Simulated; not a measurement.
# Sn2Ni2Co2, PBE: a self-consistent calculation at fixed positions

Program: an electronic-structure code (development build), plane waves with its own PAW datasets. The cell is strained, with displaced atoms. It was generated, and needn't be a real material.

## Input

Lengths are in Å, energies in eV and positions fractional. Keys for the starting density, mixing and convergence are left out.

```yaml
crystal:
  lattice:
    - [2.039273, 3.500658, -0.005261]
    - [-2.087119, 3.528282, 0.031487]
    - [-0.046452, 0.01914, 5.162926]
  atoms:
    - { symbol: Sn, position: [0.354113, 0.305971, 0.25424] }
    - { symbol: Sn, position: [0.629949, 0.711272, 0.752133] }
    - { symbol: Ni, position: [0.356038, 0.316892, 0.75371] }
    - { symbol: Ni, position: [0.657456, 0.669928, 0.245202] }
    - { symbol: Co, position: [0.995638, 0.989732, 0.004658] }
    - { symbol: Co, position: [0.040386, 0.976803, 0.50333] }
kpoints:
  mp_grid: { grid: [5, 5, 4], shift: [0.0, 0.5, 0.0] }
magnetization:
  spin_polarized: false
scf:
  occupations: { method: fermi_dirac }
  lower_state_search: "off"
hamiltonian:
  pseudopotentials: { kind: paw }
  xc: pbe
basis:
  ecutwfc: 420
```

## Result

- Free energy: -33978.8802 eV per cell, -5663.1467 eV per atom (its zero depends on the PAW datasets)
- Energy extrapolated to zero smearing: -33978.7979 eV per cell
- Valence electrons: 98
- k-points at the start of the run: 51
- Spin: not polarised

Electrons near each atom are the smooth valence density's integral over a sphere (radii in Å: Sn 1.40, Ni 1.38, Co 1.39). The spheres may overlap, only waves up to 11 Å⁻¹ are summed, and the values aren't ionic charges.

| Atom | Electrons |
|---|---|
| Sn 1 | 12.83 |
| Sn 2 | 12.93 |
| Ni 3 | 18.30 |
| Ni 4 | 18.25 |
| Co 5 | 16.93 |
| Co 6 | 16.96 |

Long-wave Fourier components of the smooth valence density, as its integral over the cell times exp(-iG·r), in electrons:

| h k l | d, Å | Re | Im |
|---|---|---|---|
| 0 0 1 | 5.162 | 0.71 | -0.12 |
| 0 1 0 | 3.579 | 8.69 | 2.64 |
| 1 0 0 | 3.537 | -2.29 | -2.94 |
| 1 1 0 | 3.514 | 3.49 | -0.17 |
| 0 1 1 | 2.968 | 8.70 | 1.11 |
| 1 0 -1 | 2.934 | -9.77 | 5.52 |
| 0 1 -1 | 2.915 | -9.08 | -2.37 |
| 1 1 1 | 2.915 | -10.6 | 2.02 |
| 1 0 1 | 2.902 | 9.83 | 2.19 |
| 1 1 -1 | 2.895 | 10.1 | 2.29 |
| 0 0 2 | 2.581 | -16.2 | -0.78 |
| 0 1 2 | 2.113 | 34.1 | 1.31 |
| 1 0 -2 | 2.097 | 38.5 | -1.20 |
| 1 1 2 | 2.087 | 34.6 | -1.37 |

This state isn't known to be the ground state.
